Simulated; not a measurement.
# Cu2Yb2Ge2, PBE0: a self-consistent calculation at fixed positions

Program: an electronic-structure code (development build), plane waves with its own PAW datasets. The cell is strained, with displaced atoms. It was generated, and needn't be a real material.

## Input

Lengths are in Å, energies in eV and positions fractional. Keys for the starting density, mixing and convergence are left out.

```yaml
crystal:
  lattice:
    - [2.152998, 3.686985, 0.032474]
    - [-2.069102, 3.638548, -0.019262]
    - [0.086427, 0.012744, 7.110854]
  atoms:
    - { symbol: Cu, position: [0.327739, 0.338619, 0.720248] }
    - { symbol: Cu, position: [0.647467, 0.669714, 0.200849] }
    - { symbol: Yb, position: [0.020323, 0.008672, 0.004393] }
    - { symbol: Yb, position: [0.002201, 0.997875, 0.503752] }
    - { symbol: Ge, position: [0.370392, 0.307639, 0.276314] }
    - { symbol: Ge, position: [0.682759, 0.668056, 0.770218] }
kpoints:
  mp_grid: { grid: [3, 3, 2], shift: [0, 0, 0] }
magnetization:
  spin_polarized: false
scf:
  occupations: { method: fermi_dirac }
hamiltonian:
  pseudopotentials: { kind: paw }
  xc: pbe0
basis:
  ecutwfc: 420
```

## Result

The hybrid ran on the mesh above. Its free energy and density were then corrected to a 5×5×3 mesh, by adding the change that a PBE run showed between the two meshes.

- Free energy: -49425.6281 eV per cell, -8237.6047 eV per atom (its zero depends on the PAW datasets)
- Valence electrons: 114
- k-points at the start of the run: 10
- Spin: not polarised

Electrons near each atom are the smooth valence density's integral over a sphere (radii in Å: Cu 1.40, Yb 1.40, Ge 1.40). The spheres may overlap, only waves up to 11 Å⁻¹ are summed, and the values aren't ionic charges.

| Atom | Electrons |
|---|---|
| Cu 1 | 18.78 |
| Cu 2 | 18.77 |
| Yb 3 | 22.22 |
| Yb 4 | 22.16 |
| Ge 5 | 13.14 |
| Ge 6 | 13.17 |

Long-wave Fourier components of the smooth valence density, as the integral over the cell of the density times exp(-iG·r), in electrons:

| h k l | d, Å | Re | Im |
|---|---|---|---|
| 0 0 1 | 7.109 | 1.64 | 0.52 |
| 1 0 0 | 3.693 | 7.78 | -1.93 |
| 1 1 0 | 3.662 | 10.9 | -3.07 |
| 0 1 0 | 3.621 | 11.4 | -1.04 |
| 0 0 2 | 3.555 | -11.6 | -10.5 |
| 1 0 1 | 3.309 | 7.19 | 11.1 |
| 1 1 1 | 3.260 | -9.78 | -15.5 |
| 0 1 -1 | 3.252 | -7.90 | 10.3 |
| 1 1 -1 | 3.251 | 8.22 | -9.09 |
| 1 0 -1 | 3.247 | -9.11 | 2.23 |
| 0 1 1 | 3.202 | 6.30 | 5.52 |
| 1 0 2 | 2.591 | 53.5 | 1.10 |
| 0 1 -2 | 2.562 | 45.4 | -1.96 |
| 1 1 2 | 2.555 | 45.0 | -2.53 |

This state isn't known to be the ground state.
